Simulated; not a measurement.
# O4Gd2Na2, r2SCAN +U: a self-consistent calculation at fixed positions

Program: an electronic-structure code (development build), plane waves with its own PAW datasets. The cell is a slab in vacuum. It was generated, and needn't be a real material.

## Input

Lengths are in Å, energies in eV and positions fractional. Keys for the starting density, mixing and convergence are left out.

```yaml
crystal:
  lattice:
    - [4.728317, 0.0, 0.0]
    - [0.130796, 4.662025, 0.0]
    - [0.0, 0.0, 20.52029124]
  atoms:
    - { symbol: O, position: [0.580454, 0.362128, 0.44518614], spin: 0.0 }
    - { symbol: O, position: [0.636504, 0.877979, 0.58577586], spin: 0.0 }
    - { symbol: O, position: [0.146152, 0.408798, 0.53470234], spin: 0.0 }
    - { symbol: O, position: [0.106643, 0.849773, 0.41422414], spin: 0.0 }
    - { symbol: Gd, position: [0.617367, 0.381931, 0.58152689], spin: 7.0 }
    - { symbol: Gd, position: [0.07542, 0.417161, 0.4354462], spin: 7.0 }
    - { symbol: Na, position: [0.143264, 0.875891, 0.57617547], spin: 0.0 }
    - { symbol: Na, position: [0.650597, 0.880364, 0.44425776], spin: 0.0 }
kpoints:
  mp_grid: { grid: [4, 4, 1], shift: [0.5, 0.0, 0.0] }
magnetization:
  spin_polarized: true
scf:
  occupations: { method: fermi_dirac }
hamiltonian:
  pseudopotentials: { kind: paw }
  xc: r2scan
  hubbard: { projectors: atomic, sites: [{ species: Gd, l: f, u_eff: 5.41 }] }
efield:
  axis: 3
  dipole_correction: true
basis:
  ecutwfc: 500
```

## Result

- Free energy: -23951.5923 eV per cell, -2993.9490 eV per atom (its zero depends on the PAW datasets)
- Energy extrapolated to zero smearing: -23951.5674 eV per cell
- Valence electrons: 78
- k-points at the start of the run: 8
- Spin: collinear
- Total spin moment of the cell: about 14.0 μB

Electrons near each atom are the smooth valence density's integral over a sphere (radii in Å: O 0.95, Gd 1.40, Na 1.40). The spheres may overlap, only waves up to 11 Å⁻¹ are summed, and the values aren't ionic charges. The spin moments are the program's own, from other spheres that don't overlap.

| Atom | Electrons | Spin moment, μB |
|---|---|---|
| O 1 | 5.61 | -0.11 |
| O 2 | 5.63 | -0.06 |
| O 3 | 5.69 | -0.06 |
| O 4 | 5.65 | -0.10 |
| Gd 5 | 15.55 | 6.93 |
| Gd 6 | 15.95 | 6.78 |
| Na 7 | 8.38 | 0.00 |
| Na 8 | 8.45 | 0.00 |

Long-wave Fourier components of the smooth valence density, as the integral over the cell of the density times exp(-iG·r), in electrons:

| h k l | d, Å | Re | Im |
|---|---|---|---|
| 0 0 1 | 20.520 | -69.8 | 1.90 |
| 0 0 2 | 10.260 | 47.7 | -2.23 |
| 0 0 3 | 6.840 | -18.5 | 0.36 |
| 0 0 4 | 5.130 | -10.1 | 3.25 |
| 1 0 0 | 4.726 | 1.57 | 2.21 |
| 0 1 0 | 4.662 | -11.7 | -4.06 |
| 1 0 1 | 4.606 | -5.88 | -9.38 |
| 1 0 -1 | 4.606 | 2.44 | 6.10 |
| 0 1 1 | 4.546 | 11.7 | 5.05 |
| 0 1 -1 | 4.546 | 10.3 | 3.17 |
| 1 0 2 | 4.293 | 8.36 | 12.8 |
| 1 0 -2 | 4.293 | -4.30 | -12.5 |
| 0 1 2 | 4.244 | -10.1 | -5.99 |
| 0 1 -2 | 4.244 | -8.17 | -2.39 |

This state isn't known to be the ground state.
